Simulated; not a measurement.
# Au4Cl4, a composed functional: a self-consistent calculation at fixed positions

Program: an electronic-structure code (development build), plane waves with its own PAW datasets. The cell is a known structure type with other elements put in, then strained and with its atoms displaced. It was generated, and needn't be a real material.

## Input

Lengths are in Å, energies in eV and positions fractional. Keys for the starting density, mixing and convergence are left out.

```yaml
crystal:
  lattice:
    - [-3.274385, 3.470627, 4.326761]
    - [3.276707, -3.570558, 4.403462]
    - [3.269431, 3.565604, -4.40172]
  atoms:
    - { symbol: Au, position: [0.013569, 0.025051, 0.997955] }
    - { symbol: Au, position: [0.990752, 0.495243, 0.012685] }
    - { symbol: Au, position: [0.524306, 0.008437, 0.494781] }
    - { symbol: Au, position: [0.007762, 0.006656, 0.483962] }
    - { symbol: Cl, position: [0.464587, 0.20072, 0.276387] }
    - { symbol: Cl, position: [0.18993, 0.470142, 0.800045] }
    - { symbol: Cl, position: [0.582099, 0.835378, 0.757417] }
    - { symbol: Cl, position: [0.796649, 0.548222, 0.216123] }
kpoints:
  mp_grid: { grid: [4, 4, 4], shift: [0.0, 0.0, 0.5] }
magnetization:
  spin_polarized: false
scf:
  occupations: { method: methfessel_paxton, width: 0.0518 }
hamiltonian:
  pseudopotentials: { kind: paw }
  xc:
    exchange: { pbe: { weight: 1.0, kappa: 0.809, mu: 0.1784 } }
    correlation: { pbe: 1.0 }
basis:
  ecutwfc: 420
```

## Result

- Free energy: -56615.2875 eV per cell, -7076.9109 eV per atom (its zero depends on the PAW datasets)
- Energy extrapolated to zero smearing: -56615.2875 eV per cell
- Valence electrons: 104
- k-points at the start of the run: 32
- Spin: not polarised

Electrons near each atom are the smooth valence density's integral over a sphere (radii in Å: Au 1.40, Cl 1.28). The spheres may overlap, only waves up to 11 Å⁻¹ are summed, and the values aren't ionic charges.

| Atom | Electrons |
|---|---|
| Au 1 | 17.74 |
| Au 2 | 18.14 |
| Au 3 | 17.80 |
| Au 4 | 17.70 |
| Cl 5 | 6.25 |
| Cl 6 | 6.31 |
| Cl 7 | 6.22 |
| Cl 8 | 6.42 |

Long-wave Fourier components of the smooth valence density, as the integral over the cell of the density times exp(-iG·r), in electrons:

| h k l | d, Å | Re | Im |
|---|---|---|---|
| 0 1 -1 | 5.537 | -27.9 | -0.85 |
| 1 0 0 | 5.419 | 25.7 | 2.93 |
| 0 1 0 | 5.238 | 25.5 | -4.40 |
| 1 0 -1 | 5.236 | 27.1 | -0.96 |
| 1 -1 0 | 4.796 | -1.47 | 2.04 |
| 0 0 1 | 4.789 | 2.15 | -3.15 |
| 1 1 -1 | 4.364 | -0.28 | -5.70 |
| 1 -1 1 | 3.518 | -16.3 | 0.47 |
| 1 -1 -1 | 3.273 | 14.7 | 0.74 |
| 0 2 -1 | 3.253 | 10.6 | 0.69 |
| 1 1 -2 | 3.249 | 12.6 | -6.29 |
| 2 0 -1 | 3.203 | -10.7 | 6.85 |
| 1 1 0 | 3.202 | -9.27 | -1.21 |
| 1 -2 1 | 2.940 | 25.2 | 0.84 |

This state isn't known to be the ground state.
